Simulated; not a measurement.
# Li2SnCu, a composed functional: a self-consistent calculation at fixed positions

Program: an electronic-structure code (development build), plane waves with its own PAW datasets. The cell matches entry 1525056 of the Crystallography Open Database, at 0.974 times its volume per atom.

## Input

Lengths are in Å, energies in eV and positions fractional. Keys for the starting density, mixing and convergence are left out.

```yaml
crystal:
  lattice:
    - [0.0, 3.113178, 3.113178]
    - [3.113178, 0.0, 3.113178]
    - [3.113178, 3.113178, 0.0]
  atoms:
    - { symbol: Li, position: [0.5, 0.5, 0.5] }
    - { symbol: Sn, position: [0.0, 0.0, 0.0] }
    - { symbol: Cu, position: [0.75, 0.75, 0.75] }
    - { symbol: Li, position: [0.25, 0.25, 0.25] }
kpoints:
  mp_grid: { grid: [3, 3, 3], shift: [0, 0, 0] }
magnetization:
  spin_polarized: false
scf:
  occupations: { method: fermi_dirac }
hamiltonian:
  pseudopotentials: { kind: paw }
  xc: { exchange: pbesol, correlation: pbesol, exx: { coeff: 0.164 } }
basis:
  ecutwfc: 420
```

## Result

The hybrid ran on the mesh above. Its free energy and density were then corrected to a 5×5×5 mesh, by adding the change that a PBEsol run showed between the two meshes.

- Free energy: -12968.9709 eV per cell, -3242.2427 eV per atom (its zero depends on the PAW datasets)
- Valence electrons: 39
- k-points at the start of the run: 4
- Spin: not polarised

Electrons near each atom are the smooth valence density's integral over a sphere (radii in Å: Li 1.40, Sn 1.40, Cu 1.40). The spheres may overlap, only waves up to 11 Å⁻¹ are summed, and the values aren't ionic charges.

| Atom | Electrons |
|---|---|
| Li 1 | 2.73 |
| Sn 2 | 12.33 |
| Cu 3 | 18.56 |
| Li 4 | 2.96 |

Long-wave Fourier components of the smooth valence density, as its integral over the cell times exp(-iG·r), in electrons:

| h k l | d, Å | Re | Im |
|---|---|---|---|
| 0 1 0 | 3.595 | 7.35 | 13.6 |
| 1 0 0 | 3.595 | 7.35 | 13.6 |
| 1 1 1 | 3.595 | 7.35 | -13.6 |
| 0 0 1 | 3.595 | 7.35 | 13.6 |
| 0 1 1 | 3.113 | -6.43 | 0.00 |
| 1 0 1 | 3.113 | -6.43 | 0.00 |
| 1 1 0 | 3.113 | -6.43 | 0.00 |
| 1 2 1 | 2.201 | 21.2 | 0.00 |
| 2 1 1 | 2.201 | 21.2 | 0.00 |
| 0 1 -1 | 2.201 | 21.2 | 0.00 |
| 1 0 -1 | 2.201 | 21.2 | 0.00 |
| 1 1 2 | 2.201 | 21.2 | 0.00 |
| 1 -1 0 | 2.201 | 21.2 | 0.00 |
| 1 2 2 | 1.877 | 3.31 | 9.36 |

This state isn't known to be the ground state.
